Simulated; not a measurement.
# La4Co6, a composed functional: a self-consistent calculation at fixed positions

Program: an electronic-structure code (development build), plane waves with its own PAW datasets. The cell is strained, with displaced atoms. It was generated, and needn't be a real material.

## Input

Lengths are in Å, energies in eV and positions fractional. Keys for the starting density, mixing and convergence are left out.

```yaml
crystal:
  lattice:
    - [4.931492, 0.180898, 0.220123]
    - [2.272845, -5.220616, 0.1459]
    - [-0.353839, 0.054024, -7.582767]
  atoms:
    - { symbol: La, position: [0.157211, 0.73777, 0.595022] }
    - { symbol: La, position: [0.343641, 0.35935, 0.104344] }
    - { symbol: La, position: [0.837186, 0.30853, 0.436431] }
    - { symbol: La, position: [0.658237, 0.70163, 0.91943] }
    - { symbol: Co, position: [0.709978, 0.17763, 0.755499] }
    - { symbol: Co, position: [0.879377, 0.78666, 0.23279] }
    - { symbol: Co, position: [0.371665, 0.824462, 0.2533] }
    - { symbol: Co, position: [0.109824, 0.22054, 0.741245] }
    - { symbol: Co, position: [0.971632, 0.994883, 0.972427] }
    - { symbol: Co, position: [0.475497, 0.985397, 0.461582] }
kpoints:
  mp_grid: { grid: [4, 4, 3], shift: [0.0, 0.5, 0.0] }
magnetization:
  spin_polarized: false
scf:
  occupations: { method: fermi_dirac }
  lower_state_search: "off"
hamiltonian:
  pseudopotentials: { kind: paw }
  xc: { exchange: { rpbe: 0.27, slater: 0.73 }, correlation: pbe }
basis:
  ecutwfc: 420
```

## Result

- Free energy: -54671.4514 eV per cell, -5467.1451 eV per atom (its zero depends on the PAW datasets)
- Energy extrapolated to zero smearing: -54671.2105 eV per cell
- Valence electrons: 146
- k-points at the start of the run: 24
- Spin: not polarised

Electrons near each atom are the smooth valence density's integral over a sphere (radii in Å: La 1.40, Co 1.39). The spheres may overlap, only waves up to 11 Å⁻¹ are summed, and the values aren't ionic charges.

| Atom | Electrons |
|---|---|
| La 1 | 8.36 |
| La 2 | 8.28 |
| La 3 | 8.41 |
| La 4 | 8.43 |
| Co 5 | 17.12 |
| Co 6 | 16.76 |
| Co 7 | 17.25 |
| Co 8 | 16.95 |
| Co 9 | 16.92 |
| Co 10 | 17.13 |

Long-wave Fourier components of the smooth valence density, as its integral over the cell times exp(-iG·r), in electrons:

| h k l | d, Å | Re | Im |
|---|---|---|---|
| 0 0 1 | 7.559 | 0.56 | -0.55 |
| 0 1 0 | 5.300 | 40.1 | 3.60 |
| 1 0 0 | 4.583 | 8.09 | 4.97 |
| 0 1 -1 | 4.378 | -44.7 | 2.04 |
| 1 1 0 | 4.332 | 4.69 | -4.94 |
| 0 1 1 | 4.301 | 40.9 | 2.97 |
| 1 0 -1 | 4.061 | 23.8 | -7.17 |
| 1 1 -1 | 3.911 | 12.6 | -1.74 |
| 1 0 1 | 3.791 | 10.4 | 20.2 |
| 0 0 2 | 3.779 | -19.5 | 6.37 |
| 1 1 1 | 3.622 | 17.7 | 22.3 |
| 0 1 -2 | 3.105 | 3.27 | -8.79 |
| 0 1 2 | 3.050 | 5.40 | 12.5 |
| 1 0 -2 | 3.034 | 5.47 | 4.44 |

This state isn't known to be the ground state.
